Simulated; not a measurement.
# N2Y4S3, a composed functional: a self-consistent calculation at fixed positions

Program: an electronic-structure code (development build), plane waves with its own PAW datasets. The cell is a known structure type with other elements put in, at an estimated volume. It was generated, and needn't be a real material.

## Input

Lengths are in Å, energies in eV and positions fractional. Keys for the starting density, mixing and convergence are left out.

```yaml
crystal:
  lattice:
    - [0.0, 3.871131, 0.0]
    - [6.51519, -1.935566, 0.0]
    - [0.159237, 1.935566, -7.713325]
  atoms:
    - { symbol: "N", position: [0.2874, 0.9347, 0.3599] }
    - { symbol: "N", position: [0.7126, 0.0653, 0.6401] }
    - { symbol: "Y", position: [0.2943, 0.73032, 0.14172] }
    - { symbol: "Y", position: [0.7057, 0.26968, 0.85828] }
    - { symbol: S, position: [0.389, 0.5587, 0.7807] }
    - { symbol: S, position: [0.611, 0.4413, 0.2193] }
    - { symbol: S, position: [0.0, 0.0, 0.0] }
    - { symbol: "Y", position: [0.10692, 0.86064, 0.6468] }
    - { symbol: "Y", position: [0.89308, 0.13936, 0.3532] }
kpoints:
  mp_grid: { grid: [5, 3, 3], shift: [0.5, 0.0, 0.0] }
magnetization:
  spin_polarized: false
scf:
  occupations: { method: fermi_dirac, width: 0.0262 }
  lower_state_search: "off"
hamiltonian:
  pseudopotentials: { kind: paw }
  xc: { exchange: r2scan, correlation: pbe }
basis:
  ecutwfc: 500
```

## Result

- Free energy: -18945.2710 eV per cell, -2105.0301 eV per atom (its zero depends on the PAW datasets)
- Energy extrapolated to zero smearing: -18945.2710 eV per cell
- Valence electrons: 72
- k-points at the start of the run: 23
- Spin: not polarised

Electrons near each atom are the smooth valence density's integral over a sphere (radii in Å: N 1.02, Y 1.40, S 1.32). The spheres may overlap, only waves up to 11 Å⁻¹ are summed, and the values aren't ionic charges.

| Atom | Electrons |
|---|---|
| N 1 | 4.93 |
| N 2 | 4.93 |
| Y 3 | 8.89 |
| Y 4 | 8.89 |
| S 5 | 5.44 |
| S 6 | 5.44 |
| S 7 | 5.51 |
| Y 8 | 8.90 |
| Y 9 | 8.90 |

Long-wave Fourier components of the smooth valence density, as its integral over the cell times exp(-iG·r), in electrons:

| h k l | d, Å | Re | Im |
|---|---|---|---|
| 0 0 1 | 7.713 | 1.65 | 0.00 |
| 0 1 0 | 6.514 | 13.7 | 0.00 |
| 0 1 1 | 5.028 | -7.82 | 0.00 |
| 0 1 -1 | 4.927 | -12.0 | 0.00 |
| 0 0 2 | 3.857 | -11.3 | 0.00 |
| 1 0 1 | 3.613 | -9.23 | 0.00 |
| 1 -1 0 | 3.613 | -9.23 | 0.00 |
| 1 0 0 | 3.603 | 2.47 | 0.00 |
| 1 -1 1 | 3.603 | 2.47 | 0.00 |
| 0 1 2 | 3.349 | 21.6 | 0.00 |
| 0 1 -2 | 3.289 | -10.3 | 0.00 |
| 0 2 0 | 3.257 | -0.09 | 0.00 |
| 0 2 1 | 3.023 | -7.57 | 0.00 |
| 1 0 2 | 3.018 | -2.77 | 0.00 |

This state isn't known to be the ground state.
